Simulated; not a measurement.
# Mg2Na2Sb2, PBEsol: a self-consistent calculation at fixed positions

Program: an electronic-structure code (development build), plane waves with its own PAW datasets. The cell is a known structure type with other elements put in, at an estimated volume. It was generated, and needn't be a real material.

## Input

Lengths are in Å, energies in eV and positions fractional. Keys for the starting density, mixing and convergence are left out.

```yaml
crystal:
  lattice:
    - [4.521165, 0.0, 0.0]
    - [0.0, 4.521165, 0.0]
    - [0.0, 0.0, 7.706276]
  atoms:
    - { symbol: Mg, position: [0.0, 0.0, 0.0] }
    - { symbol: Mg, position: [0.5, 0.5, 0.0] }
    - { symbol: Na, position: [0.5, 0.0, 0.6456] }
    - { symbol: Na, position: [0.0, 0.5, 0.3544] }
    - { symbol: Sb, position: [0.5, 0.0, 0.2001] }
    - { symbol: Sb, position: [0.0, 0.5, 0.7999] }
kpoints:
  mp_grid: { grid: [4, 4, 3], shift: [0.5, 0.5, 0.5] }
magnetization:
  spin_polarized: false
scf:
  occupations: { method: fermi_dirac, width: 0.1135 }
  lower_state_search: "off"
hamiltonian:
  pseudopotentials: { kind: paw }
  xc: pbesol
basis:
  ecutwfc: 420
```

## Result

- Free energy: -19594.7740 eV per cell, -3265.7957 eV per atom (its zero depends on the PAW datasets)
- Energy extrapolated to zero smearing: -19594.7736 eV per cell
- Valence electrons: 68
- k-points at the start of the run: 6
- Spin: not polarised

Electrons near each atom are the smooth valence density's integral over a sphere (radii in Å: Mg 1.40, Na 1.40, Sb 1.40). The spheres may overlap, only waves up to 11 Å⁻¹ are summed, and the values aren't ionic charges.

| Atom | Electrons |
|---|---|
| Mg 1 | 9.13 |
| Mg 2 | 9.13 |
| Na 3 | 8.18 |
| Na 4 | 8.18 |
| Sb 5 | 13.33 |
| Sb 6 | 13.33 |

Long-wave Fourier components of the smooth valence density, as its integral over the cell times exp(-iG·r), in electrons:

| h k l | d, Å | Re | Im |
|---|---|---|---|
| 0 0 1 | 7.706 | 16.8 | 0.00 |
| 0 1 1 | 3.900 | 0.00 | -9.09 |
| 0 1 -1 | 3.900 | 0.00 | 9.09 |
| 1 0 1 | 3.900 | 0.00 | 9.09 |
| 1 0 -1 | 3.900 | 0.00 | -9.09 |
| 0 0 2 | 3.853 | -5.49 | 0.00 |
| 1 1 0 | 3.197 | -17.8 | 0.00 |
| 1 -1 0 | 3.197 | -17.8 | 0.00 |
| 1 1 1 | 2.953 | 16.7 | 0.00 |
| 1 1 -1 | 2.953 | 16.7 | 0.00 |
| 1 -1 1 | 2.953 | 16.7 | 0.00 |
| 1 -1 -1 | 2.953 | 16.7 | 0.00 |
| 0 1 2 | 2.933 | 0.00 | -23.0 |
| 0 1 -2 | 2.933 | 0.00 | 23.0 |

This state isn't known to be the ground state.
